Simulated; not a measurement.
# Pd2ErIn, HSE06: a self-consistent calculation at fixed positions

Program: an electronic-structure code (development build), plane waves with its own PAW datasets. The cell is a known structure type with other elements put in, at an estimated volume. It was generated, and needn't be a real material.

## Input

Lengths are in Å, energies in eV and positions fractional. Keys for the starting density, mixing and convergence are left out.

```yaml
crystal:
  lattice:
    - [0.0, 3.3459762, 3.3459762]
    - [3.3459762, 0.0, 3.3459762]
    - [3.3459762, 3.3459762, 0.0]
  atoms:
    - { symbol: Pd, position: [0.25, 0.25, 0.25], spin: 1.0 }
    - { symbol: Pd, position: [0.75, 0.75, 0.75], spin: 1.0 }
    - { symbol: Er, position: [0.0, 0.0, 0.0], spin: 3.0 }
    - { symbol: In, position: [0.5, 0.5, 0.5] }
kpoints:
  mp_grid: { grid: [3, 3, 3], shift: [0, 0, 0] }
magnetization:
  spin_polarized: true
scf:
  occupations: { method: fermi_dirac, width: 0.0916 }
hamiltonian:
  pseudopotentials: { kind: paw }
  xc: hse06
basis:
  ecutwfc: 420
```

## Result

The hybrid ran on the mesh above. Its free energy and density were then corrected to a 5×5×5 mesh, by adding the change that a PBE run showed between the two meshes.

- Free energy: -31643.3106 eV per cell, -7910.8276 eV per atom (its zero depends on the PAW datasets)
- Valence electrons: 71
- Spin: collinear
- Total spin moment of the cell: about 3.2 μB

Electrons near each atom are the smooth valence density's integral over a sphere (radii in Å: Pd 1.40, Er 1.40, In 1.40). The spheres may overlap, only waves up to 11 Å⁻¹ are summed, and the values aren't ionic charges. The spin moments are the program's own, from other spheres that don't overlap.

| Atom | Electrons | Spin moment, μB |
|---|---|---|
| Pd 1 | 17.40 | 0.03 |
| Pd 2 | 17.40 | 0.03 |
| Er 3 | 19.83 | 3.04 |
| In 4 | 11.55 | 0.01 |

Long-wave Fourier components of the smooth valence density, as its integral over the cell times exp(-iG·r), in electrons:

| h k l | d, Å | Re | Im |
|---|---|---|---|
| 0 0 1 | 3.864 | 7.37 | 0.00 |
| 0 1 0 | 3.864 | 7.37 | 0.00 |
| 1 0 0 | 3.864 | 7.37 | 0.00 |
| 1 1 1 | 3.864 | 7.37 | 0.00 |
| 0 1 1 | 3.346 | -1.79 | 0.00 |
| 1 0 1 | 3.346 | -1.79 | 0.00 |
| 1 1 0 | 3.346 | -1.79 | 0.00 |
| 0 1 -1 | 2.366 | 36.3 | 0.00 |
| 1 0 -1 | 2.366 | 36.3 | 0.00 |
| 1 1 2 | 2.366 | 36.3 | 0.00 |
| 1 2 1 | 2.366 | 36.3 | 0.00 |
| 1 -1 0 | 2.366 | 36.3 | 0.00 |
| 2 1 1 | 2.366 | 36.3 | 0.00 |
| 0 1 2 | 2.018 | 5.37 | 0.00 |

This state isn't known to be the ground state. A hybrid can settle in a wrong state on a partly filled d or f shell, so these values are doubtful.
